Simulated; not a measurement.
# CoSi3La, a composed functional +U: a self-consistent calculation at fixed positions

Program: an electronic-structure code (development build), plane waves with its own PAW datasets. The cell is a known structure type with other elements put in, at an estimated volume. It was generated, and needn't be a real material.

## Input

Lengths are in Å, energies in eV and positions fractional. Keys for the starting density, mixing and convergence are left out.

```yaml
crystal:
  lattice:
    - [0.0, 4.218739, 0.0]
    - [4.218739, 0.0, 0.0]
    - [2.10937, 2.10937, -4.846328]
  atoms:
    - { symbol: Co, position: [0.0, 0.0, 0.0] }
    - { symbol: Si, position: [0.7599, 0.7599, 0.4802] }
    - { symbol: Si, position: [0.6088, 0.1088, 0.7824] }
    - { symbol: Si, position: [0.1088, 0.6088, 0.7824] }
    - { symbol: La, position: [0.3455, 0.3455, 0.309] }
kpoints:
  mp_grid: { grid: [5, 5, 4], shift: [0.0, 0.0, 0.5] }
magnetization:
  spin_polarized: false
scf:
  occupations: { method: fermi_dirac }
  lower_state_search: "off"
hamiltonian:
  pseudopotentials: { kind: paw }
  xc: { exchange: b88, correlation: pbe }
  hubbard:
    projectors: all-electron-ortho-atomic
    sites: [{ species: La, l: f, u_eff: 3.52 }]
basis:
  ecutwfc: 420
```

## Result

- Free energy: -13327.1132 eV per cell, -2665.4226 eV per atom (its zero depends on the PAW datasets)
- Energy extrapolated to zero smearing: -13327.0824 eV per cell
- Valence electrons: 40
- k-points at the start of the run: 30
- Spin: not polarised

Electrons near each atom are the smooth valence density's integral over a sphere (radii in Å: Co 1.39, Si 1.40, La 1.40). The spheres may overlap, only waves up to 11 Å⁻¹ are summed, and the values aren't ionic charges.

| Atom | Electrons |
|---|---|
| Co 1 | 17.08 |
| Si 2 | 3.56 |
| Si 3 | 3.48 |
| Si 4 | 3.48 |
| La 5 | 8.25 |

Eigenvalues of the Hubbard occupation matrices (for one spin):

- La 5 4f: 0.01 0.01 0.01 0.01 0.01 0.01 0.01

Long-wave Fourier components of the smooth valence density, as its integral over the cell times exp(-iG·r), in electrons:

| h k l | d, Å | Re | Im |
|---|---|---|---|
| 0 0 1 | 4.846 | 11.0 | -2.19 |
| 0 1 0 | 3.868 | 11.1 | -2.88 |
| 0 1 1 | 3.868 | 11.1 | 2.88 |
| 1 0 0 | 3.868 | 11.1 | -2.88 |
| 1 0 1 | 3.868 | 11.1 | 2.88 |
| 1 1 1 | 2.983 | 15.4 | 0.00 |
| 1 -1 0 | 2.983 | 15.5 | 0.00 |
| 0 1 -1 | 2.565 | 14.2 | -1.29 |
| 1 0 -1 | 2.565 | 14.2 | -1.29 |
| 0 1 2 | 2.565 | 14.2 | 1.29 |
| 1 0 2 | 2.565 | 14.2 | 1.29 |
| 1 1 0 | 2.540 | 9.61 | 3.80 |
| 1 1 2 | 2.540 | 9.61 | -3.80 |
| 1 -1 1 | 2.540 | 9.61 | -3.80 |

This state isn't known to be the ground state.
